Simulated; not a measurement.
# PtPr, PBE: a self-consistent calculation at fixed positions

Program: an electronic-structure code (development build), plane waves with its own PAW datasets. The cell is a known structure type with other elements put in, then strained and with its atoms displaced. It was generated, and needn't be a real material.

## Input

Lengths are in Å, energies in eV and positions fractional. Keys for the starting density, mixing and convergence are left out.

```yaml
crystal:
  lattice:
    - [3.730786, -0.011057, -0.175676]
    - [-0.011057, 3.638264, -0.042025]
    - [-0.175676, -0.042025, 3.585177]
  atoms:
    - { symbol: Pt, position: [0.391645, 0.406382, 0.532086] }
    - { symbol: Pr, position: [0.935416, 0.003938, 0.071848] }
kpoints:
  mp_grid: { grid: [5, 5, 5], shift: [0.5, 0.5, 0.5] }
magnetization:
  spin_polarized: false
scf:
  occupations: { method: fermi_dirac }
  lower_state_search: "off"
hamiltonian:
  pseudopotentials: { kind: paw }
  xc: pbe
basis:
  ecutwfc: 420
```

## Result

- Free energy: -19458.8966 eV per cell, -9729.4483 eV per atom (its zero depends on the PAW datasets)
- Energy extrapolated to zero smearing: -19458.6795 eV per cell
- Valence electrons: 31
- k-points at the start of the run: 63
- Spin: not polarised

Electrons near each atom are the smooth valence density's integral over a sphere (radii in Å: Pt 1.40, Pr 1.40). The spheres may overlap, only waves up to 11 Å⁻¹ are summed, and the values aren't ionic charges.

| Atom | Electrons |
|---|---|
| Pt 1 | 16.96 |
| Pr 2 | 10.49 |

Long-wave Fourier components of the smooth valence density, as its integral over the cell times exp(-iG·r), in electrons:

| h k l | d, Å | Re | Im |
|---|---|---|---|
| 1 0 0 | 3.718 | -3.35 | -5.30 |
| 0 1 0 | 3.637 | -3.46 | -7.30 |
| 0 0 1 | 3.572 | -6.07 | -0.55 |
| 1 0 -1 | 2.709 | 9.33 | 11.2 |
| 1 -1 0 | 2.610 | 13.4 | 2.73 |
| 1 1 0 | 2.590 | 6.81 | 10.5 |
| 0 1 -1 | 2.579 | 10.5 | 8.37 |
| 0 1 1 | 2.519 | 12.0 | 1.49 |
| 1 0 1 | 2.461 | 11.7 | 3.85 |
| 1 1 -1 | 2.186 | 1.41 | -4.92 |
| 1 -1 -1 | 2.160 | -4.91 | 0.31 |
| 1 -1 1 | 2.059 | -3.88 | 0.65 |
| 1 1 1 | 2.018 | -0.53 | -5.76 |
| 2 0 0 | 1.859 | 2.40 | 6.76 |

This state isn't known to be the ground state.
